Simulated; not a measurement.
# Na2GeAl2, PBE: a self-consistent calculation at fixed positions

Program: an electronic-structure code (development build), plane waves with its own PAW datasets. The cell is a crystal's, with a point defect. It was generated, and needn't be a real material.

## Input

Lengths are in Å, energies in eV and positions fractional. Keys for the starting density, mixing and convergence are left out.

```yaml
crystal:
  lattice:
    - [4.38571, -0.035355, -0.089757]
    - [-0.035355, 4.275328, 0.002885]
    - [-0.160092, 0.005145, 7.632502]
  atoms:
    - { symbol: Na, position: [0.267676, 0.221228, 0.632557] }
    - { symbol: Na, position: [0.760622, 0.786773, 0.386203] }
    - { symbol: Ge, position: [0.735461, 0.707942, 0.815914] }
    - { symbol: Al, position: [0.770959, 0.217747, 0.988614] }
    - { symbol: Al, position: [0.258769, 0.739858, 0.980137] }
kpoints:
  mp_grid: { grid: [4, 4, 3], shift: [0.0, 0.5, 0.0] }
magnetization:
  spin_polarized: false
scf:
  occupations: { method: fermi_dirac }
  lower_state_search: "off"
hamiltonian:
  pseudopotentials: { kind: paw }
  xc: pbe
basis:
  ecutwfc: 420
```

## Result

- Free energy: -8341.8558 eV per cell, -1668.3712 eV per atom (its zero depends on the PAW datasets)
- Energy extrapolated to zero smearing: -8341.8126 eV per cell
- Valence electrons: 38
- k-points at the start of the run: 24
- Spin: not polarised

Electrons near each atom are the smooth valence density's integral over a sphere (radii in Å: Na 1.40, Ge 1.40, Al 1.40). The spheres may overlap, only waves up to 11 Å⁻¹ are summed, and the values aren't ionic charges.

| Atom | Electrons |
|---|---|
| Na 1 | 8.21 |
| Na 2 | 8.18 |
| Ge 3 | 13.05 |
| Al 4 | 1.96 |
| Al 5 | 1.93 |

Long-wave Fourier components of the smooth valence density, as its integral over the cell times exp(-iG·r), in electrons:

| h k l | d, Å | Re | Im |
|---|---|---|---|
| 0 0 1 | 7.628 | -1.98 | 13.1 |
| 1 0 0 | 4.382 | -1.30 | 11.5 |
| 0 1 0 | 4.275 | 0.24 | 11.0 |
| 1 0 -1 | 3.870 | -0.22 | 5.57 |
| 0 0 2 | 3.814 | -5.26 | 8.26 |
| 1 0 1 | 3.734 | -0.03 | 1.86 |
| 0 1 1 | 3.731 | -2.99 | 0.90 |
| 0 1 -1 | 3.728 | -3.16 | 6.36 |
| 1 -1 0 | 3.085 | 21.7 | -2.29 |
| 1 1 0 | 3.035 | -21.2 | -1.86 |
| 1 0 -2 | 2.938 | 20.7 | -5.32 |
| 1 -1 -1 | 2.890 | -9.59 | -8.88 |
| 1 1 -1 | 2.848 | 1.59 | 6.24 |
| 0 1 2 | 2.847 | -17.6 | -6.05 |

This state isn't known to be the ground state.
